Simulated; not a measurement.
# Cr, PBE: a self-consistent calculation at fixed positions

Program: an electronic-structure code (development build), plane waves with its own PAW datasets. The system is an isolated atom, molecule or cluster in a periodic box.

## Input

Lengths are in Å, energies in eV and positions fractional. Keys for the starting density, mixing and convergence are left out.

```yaml
crystal:
  lattice:
    - [8.563519, 0.0, 0.0]
    - [0.0, 7.668626, 0.0]
    - [0.0, 0.0, 7.033185]
  atoms:
    - { symbol: Cr, position: [0.876579, 0.874854, 0.192313] }
kpoints:
  mp_grid: { grid: [1, 1, 1], shift: [0.0, 0.0, 0.0] }
magnetization:
  spin_polarized: false
scf:
  occupations: { method: fermi_dirac }
  lower_state_search: "off"
hamiltonian:
  pseudopotentials: { kind: paw }
  xc: pbe
basis:
  ecutwfc: 420
```

## Result

- Free energy: -3369.4395 eV per cell, -3369.4395 eV per atom (its zero depends on the PAW datasets)
- Energy extrapolated to zero smearing: -3369.0402 eV per cell
- Valence electrons: 14
- k-points at the start of the run: 1
- Spin: not polarised

Electrons near each atom are the smooth valence density's integral over a sphere (radii in Å: Cr 1.40). The spheres may overlap, only waves up to 11 Å⁻¹ are summed, and the values aren't ionic charges.

| Atom | Electrons |
|---|---|
| Cr 1 | 12.55 |

Long-wave Fourier components of the smooth valence density, as its integral over the cell times exp(-iG·r), in electrons:

| h k l | d, Å | Re | Im |
|---|---|---|---|
| 1 0 0 | 8.563 | 9.34 | 9.15 |
| 0 1 0 | 7.669 | 9.08 | 9.10 |
| 0 0 1 | 7.033 | 4.49 | -11.8 |
| 1 1 0 | 5.713 | 0.11 | 12.1 |
| 1 -1 0 | 5.713 | 12.1 | -0.13 |
| 1 0 1 | 5.435 | 10.9 | -5.02 |
| 1 0 -1 | 5.435 | -4.80 | 11.0 |
| 0 1 1 | 5.183 | 10.8 | -4.84 |
| 0 1 -1 | 5.183 | -4.85 | 10.8 |
| 1 1 1 | 4.434 | 10.5 | 3.89 |
| 1 1 -1 | 4.434 | -10.5 | 4.08 |
| 1 -1 1 | 4.434 | 3.87 | -10.5 |
| 1 -1 -1 | 4.434 | 4.10 | 10.5 |
| 2 0 0 | 4.282 | 0.22 | 11.1 |

This state isn't known to be the ground state.
